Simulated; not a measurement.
# ZnP2Na4, a composed functional: a self-consistent calculation at fixed positions

Program: an electronic-structure code (development build), plane waves with its own PAW datasets. The cell is a known structure type with other elements put in, at an estimated volume. It was generated, and needn't be a real material.

## Input

Lengths are in Å, energies in eV and positions fractional. Keys for the starting density, mixing and convergence are left out.

```yaml
crystal:
  lattice:
    - [4.944726, 0.0, 0.0]
    - [-2.472363, 4.28226, 0.0]
    - [0.0, -2.854837, 7.595471]
  atoms:
    - { symbol: Zn, position: [0.0, 0.0, 0.0] }
    - { symbol: P, position: [0.0845, 0.169, 0.2535] }
    - { symbol: P, position: [0.9155, 0.831, 0.7465] }
    - { symbol: Na, position: [0.3894, 0.7788, 0.1682] }
    - { symbol: Na, position: [0.6106, 0.2212, 0.8318] }
    - { symbol: Na, position: [0.2086, 0.4172, 0.6258] }
    - { symbol: Na, position: [0.7914, 0.5828, 0.3742] }
kpoints:
  mp_grid: { grid: [3, 3, 1], shift: [0, 0, 0] }
magnetization:
  spin_polarized: false
scf:
  occupations: { method: fermi_dirac }
hamiltonian:
  pseudopotentials: { kind: paw }
  xc:
    exchange: pbe
    correlation: pbe
    exx: { coeff: 0.174, omega: 0.161 }
basis:
  ecutwfc: 420
```

## Result

The hybrid ran on the mesh above. Its free energy and density were then corrected to a 4×5×3 mesh, by adding the change that a PBE run showed between the two meshes.

- Free energy: -10778.6231 eV per cell, -1539.8033 eV per atom (its zero depends on the PAW datasets)
- Valence electrons: 58
- k-points at the start of the run: 4
- Spin: not polarised

Electrons near each atom are the smooth valence density's integral over a sphere (radii in Å: Zn 1.40, P 1.39, Na 1.40). The spheres may overlap, only waves up to 11 Å⁻¹ are summed, and the values aren't ionic charges.

| Atom | Electrons |
|---|---|
| Zn 1 | 12.26 |
| P 2 | 4.88 |
| P 3 | 4.88 |
| Na 4 | 8.31 |
| Na 5 | 8.31 |
| Na 6 | 8.28 |
| Na 7 | 8.28 |

Long-wave Fourier components of the smooth valence density, as the integral over the cell of the density times exp(-iG·r), in electrons:

| h k l | d, Å | Re | Im |
|---|---|---|---|
| 0 0 1 | 7.596 | 7.41 | 0.00 |
| 0 1 -1 | 4.209 | 7.75 | 0.00 |
| 1 0 0 | 4.209 | 7.76 | 0.00 |
| 1 -1 0 | 4.209 | 7.76 | 0.00 |
| 0 1 0 | 4.008 | 2.47 | 0.00 |
| 1 0 -1 | 4.008 | 2.46 | 0.00 |
| 1 -1 1 | 4.008 | 2.46 | 0.00 |
| 0 0 2 | 3.798 | -4.08 | 0.00 |
| 0 1 -2 | 3.423 | 0.47 | 0.00 |
| 1 0 1 | 3.423 | 0.47 | 0.00 |
| 1 -1 -1 | 3.423 | 0.47 | 0.00 |
| 0 1 1 | 3.121 | 30.9 | 0.00 |
| 1 0 -2 | 3.121 | 30.9 | 0.00 |
| 1 -1 2 | 3.121 | 30.9 | 0.00 |

This state isn't known to be the ground state.
